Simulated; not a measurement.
# Bi4S4Br4, PBEsol: a self-consistent calculation at fixed positions

Program: an electronic-structure code (development build), plane waves with its own PAW datasets. The cell is a slab in vacuum. It was generated, and needn't be a real material.

## Input

Lengths are in Å, energies in eV and positions fractional. Keys for the starting density, mixing and convergence are left out.

```yaml
crystal:
  lattice:
    - [9.42892, 0.0, 0.0]
    - [0.033193, -7.856729, 0.0]
    - [0.0, 0.0, 17.42029064]
  atoms:
    - { symbol: Bi, position: [0.121574, 0.142839, 0.44454605] }
    - { symbol: Bi, position: [0.871489, 0.879409, 0.55239402] }
    - { symbol: Bi, position: [0.366863, 0.641647, 0.43734513] }
    - { symbol: Bi, position: [0.632548, 0.376615, 0.55754003] }
    - { symbol: S, position: [0.028312, 0.79861, 0.44611985] }
    - { symbol: S, position: [0.965887, 0.20116, 0.55617926] }
    - { symbol: S, position: [0.455485, 0.296688, 0.43935802] }
    - { symbol: S, position: [0.540309, 0.684748, 0.56303746] }
    - { symbol: Br, position: [0.821129, 0.496155, 0.43696255] }
    - { symbol: Br, position: [0.182528, 0.531268, 0.55945511] }
    - { symbol: Br, position: [0.662858, 0.973876, 0.44650751] }
    - { symbol: Br, position: [0.310407, 0.006899, 0.56062966] }
kpoints:
  mp_grid: { grid: [2, 3, 1], shift: [0.5, 0.5, 0.0] }
magnetization:
  spin_polarized: false
scf:
  occupations: { method: fermi_dirac }
hamiltonian:
  pseudopotentials: { kind: paw }
  xc: pbesol
basis:
  ecutwfc: 420
efield:
  axis: 3
  dipole_correction: true
```

## Result

- Free energy: -63454.4861 eV per cell, -5287.8738 eV per atom (its zero depends on the PAW datasets)
- Energy extrapolated to zero smearing: -63454.4837 eV per cell
- Valence electrons: 112
- k-points at the start of the run: 3
- Spin: not polarised

Electrons near each atom are the smooth valence density's integral over a sphere (radii in Å: Bi 1.40, S 1.32, Br 1.40). The spheres may overlap, only waves up to 11 Å⁻¹ are summed, and the values aren't ionic charges.

| Atom | Electrons |
|---|---|
| Bi 1 | 12.64 |
| Bi 2 | 12.71 |
| Bi 3 | 12.55 |
| Bi 4 | 12.63 |
| S 5 | 5.20 |
| S 6 | 5.22 |
| S 7 | 5.06 |
| S 8 | 5.14 |
| Br 9 | 5.97 |
| Br 10 | 5.96 |
| Br 11 | 5.99 |
| Br 12 | 5.96 |

Long-wave Fourier components of the smooth valence density, as its integral over the cell times exp(-iG·r), in electrons:

| h k l | d, Å | Re | Im |
|---|---|---|---|
| 0 0 1 | 17.420 | -102 | -0.38 |
| 1 0 0 | 9.429 | 0.83 | -0.09 |
| 0 0 2 | 8.710 | 76.0 | 0.56 |
| 1 0 1 | 8.292 | -7.90 | -0.10 |
| 1 0 -1 | 8.292 | 5.66 | -0.15 |
| 0 1 0 | 7.857 | -0.32 | 1.33 |
| 0 1 1 | 7.162 | 0.17 | -0.78 |
| 0 1 -1 | 7.162 | -0.39 | -1.53 |
| 1 0 2 | 6.398 | 14.2 | 0.62 |
| 1 0 -2 | 6.398 | -10.5 | 0.70 |
| 1 1 0 | 6.048 | 19.5 | -1.65 |
| 1 -1 0 | 6.023 | 19.1 | 1.25 |
| 0 1 2 | 5.834 | 0.69 | 0.17 |
| 0 1 -2 | 5.834 | 1.65 | 1.22 |

This state isn't known to be the ground state.
